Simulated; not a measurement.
# InNCl3, a composed functional: a self-consistent calculation at fixed positions

Program: an electronic-structure code (development build), plane waves with its own PAW datasets. The cell is a known structure type with other elements put in, at an estimated volume. It was generated, and needn't be a real material.

## Input

Lengths are in Å, energies in eV and positions fractional. Keys for the starting density, mixing and convergence are left out.

```yaml
crystal:
  lattice:
    - [4.816183, 0.0, 0.0]
    - [0.0, 4.816183, 0.0]
    - [0.0, 0.0, 4.816183]
  atoms:
    - { symbol: In, position: [0.0, 0.0, 0.0] }
    - { symbol: "N", position: [0.5, 0.5, 0.5] }
    - { symbol: Cl, position: [0.5, 0.5, 0.0] }
    - { symbol: Cl, position: [0.0, 0.5, 0.5] }
    - { symbol: Cl, position: [0.5, 0.0, 0.5] }
kpoints:
  mp_grid: { grid: [4, 4, 4], shift: [0.5, 0.5, 0.5] }
magnetization:
  spin_polarized: false
scf:
  occupations: { method: fermi_dirac }
  lower_state_search: "off"
hamiltonian:
  pseudopotentials: { kind: paw }
  xc: { exchange: { slater: 0.32, rpw86: 0.68 }, correlation: vwn5 }
basis:
  ecutwfc: 420
```

## Result

- Free energy: -9283.4471 eV per cell, -1856.6894 eV per atom (its zero depends on the PAW datasets)
- Energy extrapolated to zero smearing: -9283.3603 eV per cell
- Valence electrons: 39
- k-points at the start of the run: 4
- Spin: not polarised

Electrons near each atom are the smooth valence density's integral over a sphere (radii in Å: In 1.40, N 1.02, Cl 1.28). The spheres may overlap, only waves up to 11 Å⁻¹ are summed, and the values aren't ionic charges.

| Atom | Electrons |
|---|---|
| In 1 | 11.17 |
| N 2 | 4.16 |
| Cl 3 | 6.05 |
| Cl 4 | 6.05 |
| Cl 5 | 6.05 |

Long-wave Fourier components of the smooth valence density, as its integral over the cell times exp(-iG·r), in electrons:

| h k l | d, Å | Re | Im |
|---|---|---|---|
| 0 0 1 | 4.816 | 0.62 | 0.00 |
| 0 1 0 | 4.816 | 0.62 | 0.00 |
| 1 0 0 | 4.816 | 0.62 | 0.00 |
| 0 1 1 | 3.406 | 7.63 | 0.00 |
| 0 1 -1 | 3.406 | 7.63 | 0.00 |
| 1 0 1 | 3.406 | 7.63 | 0.00 |
| 1 0 -1 | 3.406 | 7.63 | 0.00 |
| 1 1 0 | 3.406 | 7.63 | 0.00 |
| 1 -1 0 | 3.406 | 7.63 | 0.00 |
| 1 1 1 | 2.781 | 13.4 | 0.00 |
| 1 1 -1 | 2.781 | 13.4 | 0.00 |
| 1 -1 1 | 2.781 | 13.4 | 0.00 |
| 1 -1 -1 | 2.781 | 13.4 | 0.00 |
| 0 0 2 | 2.408 | 15.6 | 0.00 |

This state isn't known to be the ground state.
